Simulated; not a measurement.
# Sr2SeTaGa6, LDA with spin-orbit coupling: a self-consistent calculation at fixed positions

Program: an electronic-structure code (development build), plane waves with its own PAW datasets. The cell is a known structure type with other elements put in, then strained and with its atoms displaced. It was generated, and needn't be a real material.

## Input

Lengths are in Å, energies in eV and positions fractional. Keys for the starting density, mixing and convergence are left out.

```yaml
crystal:
  lattice:
    - [0.049458, 6.66993, -0.049898]
    - [6.578204, 0.049458, 0.049565]
    - [3.278693, 3.395069, -4.721402]
  atoms:
    - { symbol: Sr, position: [0.723068, 0.235146, 0.515145] }
    - { symbol: Sr, position: [0.257568, 0.767416, 0.484049] }
    - { symbol: Se, position: [0.016284, 0.987923, 0.002664] }
    - { symbol: Ta, position: [0.486998, 0.491308, 0.000957] }
    - { symbol: Ga, position: [0.266445, 0.255394, 0.470871] }
    - { symbol: Ga, position: [0.744391, 0.75813, 0.503292] }
    - { symbol: Ga, position: [0.281598, 0.218177, 0.991819] }
    - { symbol: Ga, position: [0.2353, 0.715361, 0.012356] }
    - { symbol: Ga, position: [0.726107, 0.772783, 0.992191] }
    - { symbol: Ga, position: [0.777528, 0.272355, 0.998968] }
kpoints:
  mp_grid: { grid: [4, 4, 4], shift: [0.0, 0.5, 0.0] }
magnetization:
  noncollinear: true
  spin_orbit: true
scf:
  occupations: { method: gaussian, width: 0.0257 }
hamiltonian:
  pseudopotentials: { kind: paw_fr }
  xc: lda
basis:
  ecutwfc: 420
```

## Result

- Free energy: -44216.9545 eV per cell, -4421.6954 eV per atom (its zero depends on the PAW datasets)
- Energy extrapolated to zero smearing: -44216.9535 eV per cell
- Valence electrons: 127
- k-points at the start of the run: 32
- Spin: spinor wavefunctions, with every site's spin moment under 0.01 μB

Electrons near each atom are the smooth valence density's integral over a sphere (radii in Å: Sr 1.40, Se 1.40, Ta 1.40, Ga 1.40). The spheres may overlap, only waves up to 11 Å⁻¹ are summed, and the values aren't ionic charges.

| Atom | Electrons |
|---|---|
| Sr 1 | 8.12 |
| Sr 2 | 8.10 |
| Se 3 | 15.49 |
| Ta 4 | 12.08 |
| Ga 5 | 12.37 |
| Ga 6 | 12.29 |
| Ga 7 | 12.41 |
| Ga 8 | 12.53 |
| Ga 9 | 12.18 |
| Ga 10 | 12.20 |

Long-wave Fourier components of the smooth valence density, as its integral over the cell times exp(-iG·r), in electrons:

| h k l | d, Å | Re | Im |
|---|---|---|---|
| 1 0 1 | 5.486 | 0.87 | -2.75 |
| 0 1 0 | 5.435 | 4.97 | 0.39 |
| 1 0 0 | 5.409 | -0.79 | -2.35 |
| 0 1 1 | 5.359 | 1.64 | 0.50 |
| 0 0 1 | 4.720 | 31.5 | -1.77 |
| 1 1 1 | 4.719 | 30.5 | -1.94 |
| 1 -1 0 | 4.648 | 29.7 | -2.16 |
| 1 -1 1 | 3.348 | 9.09 | -0.89 |
| 1 1 0 | 3.337 | 9.03 | 2.63 |
| 1 1 2 | 3.337 | 9.89 | -4.17 |
| 2 0 1 | 3.334 | 11.4 | 2.33 |
| 0 2 1 | 3.288 | 11.8 | -0.57 |
| 1 -1 -1 | 3.277 | 8.75 | -0.54 |
| 1 0 2 | 2.863 | 5.19 | -1.85 |

This state isn't known to be the ground state.
